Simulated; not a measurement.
# Ag2Se2K2, a composed functional: a self-consistent calculation at fixed positions

Program: an electronic-structure code (development build), plane waves with its own PAW datasets. The cell is disordered. It was generated, and needn't be a real material.

## Input

Lengths are in Å, energies in eV and positions fractional. Keys for the starting density, mixing and convergence are left out.

```yaml
crystal:
  lattice:
    - [4.967609, -0.109379, 0.452186]
    - [0.185703, 5.290915, -0.058617]
    - [1.034338, 0.414056, 6.099087]
  atoms:
    - { symbol: Ag, position: [0.280293, 0.943951, 0.29529] }
    - { symbol: Ag, position: [0.731888, 0.78568, 0.441189] }
    - { symbol: Se, position: [0.97115, 0.341479, 0.419868] }
    - { symbol: Se, position: [0.898725, 0.120222, 0.091625] }
    - { symbol: K, position: [0.491951, 0.176565, 0.803779] }
    - { symbol: K, position: [0.974786, 0.637904, 0.853464] }
kpoints:
  mp_grid: { grid: [4, 4, 3], shift: [0.0, 0.5, 0.0] }
magnetization:
  spin_polarized: false
scf:
  occupations: { method: fermi_dirac, width: 0.0861 }
  lower_state_search: "off"
hamiltonian:
  pseudopotentials: { kind: paw }
  xc: { exchange: { b88: 0.52, pbe: 0.48 }, correlation: lda }
basis:
  ecutwfc: 420
```

## Result

- Free energy: -29454.7502 eV per cell, -4909.1250 eV per atom (its zero depends on the PAW datasets)
- Energy extrapolated to zero smearing: -29454.7195 eV per cell
- Valence electrons: 88
- k-points at the start of the run: 24
- Spin: not polarised

Electrons near each atom are the smooth valence density's integral over a sphere (radii in Å: Ag 1.40, Se 1.40, K 1.40). The spheres may overlap, only waves up to 11 Å⁻¹ are summed, and the values aren't ionic charges.

| Atom | Electrons |
|---|---|
| Ag 1 | 18.09 |
| Ag 2 | 18.14 |
| Se 3 | 15.06 |
| Se 4 | 15.16 |
| K 5 | 7.93 |
| K 6 | 7.91 |

Long-wave Fourier components of the smooth valence density, as the integral over the cell of the density times exp(-iG·r), in electrons:

| h k l | d, Å | Re | Im |
|---|---|---|---|
| 0 0 1 | 5.986 | -14.3 | -24.3 |
| 0 1 0 | 5.284 | 20.3 | -0.54 |
| 1 0 0 | 4.826 | 19.4 | 11.5 |
| 1 0 1 | 4.332 | -2.30 | -14.5 |
| 0 1 1 | 4.086 | 7.31 | -29.2 |
| 0 1 -1 | 3.848 | 3.51 | 4.68 |
| 1 -1 0 | 3.570 | -5.47 | 2.97 |
| 1 1 0 | 3.557 | -11.6 | -16.1 |
| 1 1 1 | 3.419 | -3.50 | 7.28 |
| 1 0 -1 | 3.363 | 5.36 | 3.96 |
| 1 -1 1 | 3.285 | 5.50 | -2.76 |
| 0 0 2 | 2.993 | 3.87 | 22.4 |
| 1 0 2 | 2.893 | 14.6 | 23.3 |
| 1 -1 -1 | 2.886 | -11.5 | -3.46 |

This state isn't known to be the ground state.
